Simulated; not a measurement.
# Si4Cm4, r2SCAN: a self-consistent calculation at fixed positions

Program: an electronic-structure code (development build), plane waves with its own PAW datasets. The cell matches entry 1536275 of the Crystallography Open Database, at 1.037 times its volume per atom.

## Input

Lengths are in Å, energies in eV and positions fractional. Keys for the starting density, mixing and convergence are left out.

```yaml
crystal:
  lattice:
    - [6.02641308, 0.0, 0.0]
    - [0.0, 8.37058047, 0.0]
    - [0.0, 0.0, 3.96160241]
  atoms:
    - { symbol: Si, position: [0.611, 0.25, 0.028] }
    - { symbol: Si, position: [0.889, 0.75, 0.528] }
    - { symbol: Si, position: [0.111, 0.25, 0.472] }
    - { symbol: Si, position: [0.389, 0.75, 0.972] }
    - { symbol: Cm, position: [0.125, 0.25, 0.18], spin: 7.0 }
    - { symbol: Cm, position: [0.375, 0.75, 0.68], spin: 7.0 }
    - { symbol: Cm, position: [0.625, 0.25, 0.32], spin: 7.0 }
    - { symbol: Cm, position: [0.875, 0.75, 0.82], spin: 7.0 }
kpoints:
  mp_grid: { grid: [3, 2, 5], shift: [0.0, 0.5, 0.0] }
magnetization:
  spin_polarized: true
scf:
  occupations: { method: fermi_dirac, width: 0.0927 }
hamiltonian:
  pseudopotentials: { kind: paw }
  xc: r2scan
basis:
  ecutwfc: 500
```

## Result

- Free energy: -67036.6463 eV per cell, -8379.5808 eV per atom (its zero depends on the PAW datasets)
- Energy extrapolated to zero smearing: -67036.5472 eV per cell
- Valence electrons: 88
- k-points at the start of the run: 15 (the crystal's symmetry wasn't imposed)
- Spin: collinear
- Total spin moment of the cell: about 8.5 μB

Electrons near each atom are the smooth valence density's integral over a sphere (radii in Å: Si 1.40, Cm 1.40). The spheres may overlap, only waves up to 11 Å⁻¹ are summed, and the values aren't ionic charges. The spin moments are the program's own, from other spheres that don't overlap.

| Atom | Electrons | Spin moment, μB |
|---|---|---|
| Si 1 | 12.87 | 0.04 |
| Si 2 | 12.87 | 0.04 |
| Si 3 | 12.87 | 0.04 |
| Si 4 | 12.87 | 0.04 |
| Cm 5 | 17.51 | 0.94 |
| Cm 6 | 17.51 | 0.94 |
| Cm 7 | 17.51 | 0.94 |
| Cm 8 | 17.51 | 0.94 |

Long-wave Fourier components of the smooth valence density, as its integral over the cell times exp(-iG·r), in electrons:

| h k l | d, Å | Re | Im |
|---|---|---|---|
| 0 2 0 | 4.185 | -61.0 | 0.00 |
| 0 1 1 | 3.581 | -43.9 | 0.00 |
| 0 1 -1 | 3.581 | 43.9 | 0.00 |
| 1 0 1 | 3.310 | 7.03 | 0.00 |
| 1 0 -1 | 3.310 | 7.03 | 0.00 |
| 1 1 1 | 3.078 | -7.77 | 0.00 |
| 1 1 -1 | 3.078 | -7.77 | 0.00 |
| 1 -1 1 | 3.078 | 7.79 | 0.00 |
| 1 -1 -1 | 3.078 | 7.79 | 0.00 |
| 2 0 0 | 3.013 | 0.96 | 0.00 |
| 2 1 0 | 2.835 | -42.2 | 0.00 |
| 2 -1 0 | 2.835 | 42.1 | 0.00 |
| 1 2 1 | 2.596 | -7.15 | 0.00 |
| 1 2 -1 | 2.596 | -7.15 | 0.00 |

This state isn't known to be the ground state. An open f shell has many self-consistent states, and a run often ends in a higher one.
